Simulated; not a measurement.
# S4In4I4, r2SCAN: a self-consistent calculation at fixed positions

Program: an electronic-structure code (development build), plane waves with its own PAW datasets. The cell is a known structure type with other elements put in, at an estimated volume. It was generated, and needn't be a real material.

## Input

Lengths are in Å, energies in eV and positions fractional. Keys for the starting density, mixing and convergence are left out.

```yaml
crystal:
  lattice:
    - [8.364373, 0.0, 0.0]
    - [0.0, 9.944965, 0.0]
    - [0.0, 0.0, 4.025109]
  atoms:
    - { symbol: S, position: [0.8404, 0.0498, 0.25] }
    - { symbol: S, position: [0.1596, 0.9502, 0.75] }
    - { symbol: S, position: [0.3404, 0.4502, 0.25] }
    - { symbol: S, position: [0.6596, 0.5498, 0.75] }
    - { symbol: In, position: [0.1189, 0.1243, 0.25] }
    - { symbol: In, position: [0.8811, 0.8757, 0.75] }
    - { symbol: In, position: [0.6189, 0.3757, 0.25] }
    - { symbol: In, position: [0.3811, 0.6243, 0.75] }
    - { symbol: I, position: [0.508, 0.8276, 0.25] }
    - { symbol: I, position: [0.492, 0.1724, 0.75] }
    - { symbol: I, position: [0.008, 0.6724, 0.25] }
    - { symbol: I, position: [0.992, 0.3276, 0.75] }
kpoints:
  mp_grid: { grid: [2, 2, 5], shift: [0.0, 0.0, 0.5] }
magnetization:
  spin_polarized: false
scf:
  occupations: { method: gaussian, width: 0.0412 }
  lower_state_search: "off"
hamiltonian:
  pseudopotentials: { kind: paw }
  xc: r2scan
basis:
  ecutwfc: 500
```

## Result

- Free energy: -56186.9589 eV per cell, -4682.2466 eV per atom (its zero depends on the PAW datasets)
- Energy extrapolated to zero smearing: -56186.9589 eV per cell
- Valence electrons: 144
- k-points at the start of the run: 12
- Spin: not polarised

Electrons near each atom are the smooth valence density's integral over a sphere (radii in Å: S 1.32, In 1.40, I 1.40). The spheres may overlap, only waves up to 11 Å⁻¹ are summed, and the values aren't ionic charges.

| Atom | Electrons |
|---|---|
| S 1 | 5.31 |
| S 2 | 5.31 |
| S 3 | 5.31 |
| S 4 | 5.31 |
| In 5 | 11.29 |
| In 6 | 11.29 |
| In 7 | 11.29 |
| In 8 | 11.29 |
| I 9 | 15.08 |
| I 10 | 15.08 |
| I 11 | 15.08 |
| I 12 | 15.08 |

Long-wave Fourier components of the smooth valence density, as its integral over the cell times exp(-iG·r), in electrons:

| h k l | d, Å | Re | Im |
|---|---|---|---|
| 1 1 0 | 6.401 | 5.70 | 0.00 |
| 1 -1 0 | 6.401 | 5.70 | 0.00 |
| 0 2 0 | 4.973 | -15.8 | 0.00 |
| 1 2 0 | 4.274 | -19.7 | 0.00 |
| 1 -2 0 | 4.274 | 19.7 | 0.00 |
| 2 0 0 | 4.182 | 47.0 | 0.00 |
| 2 1 0 | 3.855 | -16.8 | 0.00 |
| 2 -1 0 | 3.855 | 16.8 | 0.00 |
| 0 1 1 | 3.731 | 13.2 | 0.00 |
| 0 1 -1 | 3.731 | -13.2 | 0.00 |
| 1 1 1 | 3.408 | -4.55 | 0.00 |
| 1 1 -1 | 3.408 | 4.55 | 0.00 |
| 1 -1 1 | 3.408 | -4.55 | 0.00 |
| 1 -1 -1 | 3.408 | 4.55 | 0.00 |

This state isn't known to be the ground state.
